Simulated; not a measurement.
# Zn4Sc4, r2SCAN: a self-consistent calculation at fixed positions

Program: an electronic-structure code (development build), plane waves with its own PAW datasets. The cell is disordered. It was generated, and needn't be a real material.

## Input

Lengths are in Å, energies in eV and positions fractional. Keys for the starting density, mixing and convergence are left out.

```yaml
crystal:
  lattice:
    - [4.777784, -0.194842, -0.244946]
    - [-0.443986, 5.202717, 1.994309]
    - [-0.689126, -0.443539, 6.005849]
  atoms:
    - { symbol: Zn, position: [0.541018, 0.177952, 0.087406] }
    - { symbol: Zn, position: [0.078984, 0.932864, 0.750272] }
    - { symbol: Zn, position: [0.616808, 0.01639, 0.783436] }
    - { symbol: Zn, position: [0.320647, 0.09805, 0.419816] }
    - { symbol: Sc, position: [0.437067, 0.68837, 0.159459] }
    - { symbol: Sc, position: [0.037997, 0.313459, 0.999875] }
    - { symbol: Sc, position: [0.382333, 0.614744, 0.647622] }
    - { symbol: Sc, position: [0.862917, 0.345778, 0.437681] }
kpoints:
  mp_grid: { grid: [4, 4, 3], shift: [0.5, 0.5, 0.0] }
magnetization:
  spin_polarized: false
scf:
  occupations: { method: fermi_dirac }
  lower_state_search: "off"
hamiltonian:
  pseudopotentials: { kind: paw }
  xc: r2scan
basis:
  ecutwfc: 500
```

## Result

- Free energy: -21862.9628 eV per cell, -2732.8703 eV per atom (its zero depends on the PAW datasets)
- Energy extrapolated to zero smearing: -21862.8316 eV per cell
- Valence electrons: 92
- k-points at the start of the run: 24
- Spin: not polarised

Electrons near each atom are the smooth valence density's integral over a sphere (radii in Å: Zn 1.40, Sc 1.40). The spheres may overlap, only waves up to 11 Å⁻¹ are summed, and the values aren't ionic charges.

| Atom | Electrons |
|---|---|
| Zn 1 | 11.78 |
| Zn 2 | 11.53 |
| Zn 3 | 11.77 |
| Zn 4 | 11.71 |
| Sc 5 | 9.58 |
| Sc 6 | 9.71 |
| Sc 7 | 9.60 |
| Sc 8 | 9.63 |

Long-wave Fourier components of the smooth valence density, as its integral over the cell times exp(-iG·r), in electrons:

| h k l | d, Å | Re | Im |
|---|---|---|---|
| 0 0 1 | 5.745 | 2.18 | 6.59 |
| 0 1 0 | 5.319 | 14.9 | -13.8 |
| 1 0 0 | 4.705 | -13.2 | -9.21 |
| 0 1 1 | 4.593 | -9.53 | 8.91 |
| 1 0 -1 | 3.893 | -2.59 | -2.45 |
| 1 -1 0 | 3.699 | -14.2 | 4.55 |
| 1 -1 -1 | 3.636 | 2.30 | 5.11 |
| 0 1 -1 | 3.452 | 11.5 | -13.9 |
| 1 0 1 | 3.431 | -4.18 | 12.6 |
| 1 1 0 | 3.371 | 2.89 | -6.41 |
| 1 1 1 | 3.022 | -12.0 | 18.1 |
| 0 1 2 | 2.886 | -2.15 | -11.3 |
| 0 0 2 | 2.873 | -1.48 | -3.95 |
| 1 1 -1 | 2.805 | 6.22 | 2.04 |

This state isn't known to be the ground state.
